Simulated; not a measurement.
# Se2CeRb, r2SCAN: a self-consistent calculation at fixed positions

Program: an electronic-structure code (development build), plane waves with its own PAW datasets. The cell is strained, with displaced atoms. It was generated, and needn't be a real material.

## Input

Lengths are in Å, energies in eV and positions fractional. Keys for the starting density, mixing and convergence are left out.

```yaml
crystal:
  lattice:
    - [2.206399, 3.820062, -0.057788]
    - [-2.21015, 3.822228, -0.05968]
    - [-2.2055, 1.1529, 7.918994]
  atoms:
    - { symbol: Se, position: [0.17267, 0.57966, 0.663653] }
    - { symbol: Se, position: [0.691907, 0.517623, 0.266381] }
    - { symbol: Ce, position: [0.543299, 0.999046, 0.495112] }
    - { symbol: Rb, position: [0.990463, 0.955342, 0.00196] }
kpoints:
  mp_grid: { grid: [5, 5, 3], shift: [0.5, 0.5, 0.5] }
magnetization:
  spin_polarized: true
scf:
  occupations: { method: fermi_dirac, width: 0.0588 }
hamiltonian:
  pseudopotentials: { kind: paw }
  xc: r2scan
basis:
  ecutwfc: 500
```

## Result

- Free energy: -20831.3642 eV per cell, -5207.8410 eV per atom (its zero depends on the PAW datasets)
- Energy extrapolated to zero smearing: -20831.3640 eV per cell
- Valence electrons: 53
- k-points at the start of the run: 38
- Spin: collinear
- Total spin moment of the cell: about 1.0 μB

Electrons near each atom are the smooth valence density's integral over a sphere (radii in Å: Se 1.40, Ce 1.40, Rb 1.40). The spheres may overlap, only waves up to 11 Å⁻¹ are summed, and the values aren't ionic charges. The spin moments are the program's own, from other spheres that don't overlap.

| Atom | Electrons | Spin moment, μB |
|---|---|---|
| Se 1 | 15.25 | -0.02 |
| Se 2 | 15.11 | -0.02 |
| Ce 3 | 9.34 | 0.98 |
| Rb 4 | 7.48 | 0.00 |

Long-wave Fourier components of the smooth valence density, as its integral over the cell times exp(-iG·r), in electrons:

| h k l | d, Å | Re | Im |
|---|---|---|---|
| 0 0 1 | 7.937 | -11.7 | -2.58 |
| 0 0 2 | 3.968 | -6.38 | -8.44 |
| 1 1 0 | 3.790 | 2.33 | 3.87 |
| 0 1 1 | 3.767 | 2.08 | 0.91 |
| 1 0 0 | 3.765 | 0.72 | 2.67 |
| 0 1 0 | 3.659 | -12.0 | 8.76 |
| 1 0 -1 | 3.655 | -12.3 | -6.35 |
| 1 1 1 | 3.605 | -12.0 | -7.77 |
| 1 1 -1 | 3.261 | 30.0 | -2.02 |
| 1 0 1 | 3.195 | 26.3 | 11.8 |
| 0 1 2 | 3.195 | 29.8 | 4.25 |
| 0 1 -1 | 3.006 | 8.80 | -4.17 |
| 1 0 -2 | 3.002 | 11.9 | 1.75 |
| 1 1 2 | 2.936 | 8.44 | 7.85 |

This state isn't known to be the ground state. An open f shell has many self-consistent states, and a run often ends in a higher one.
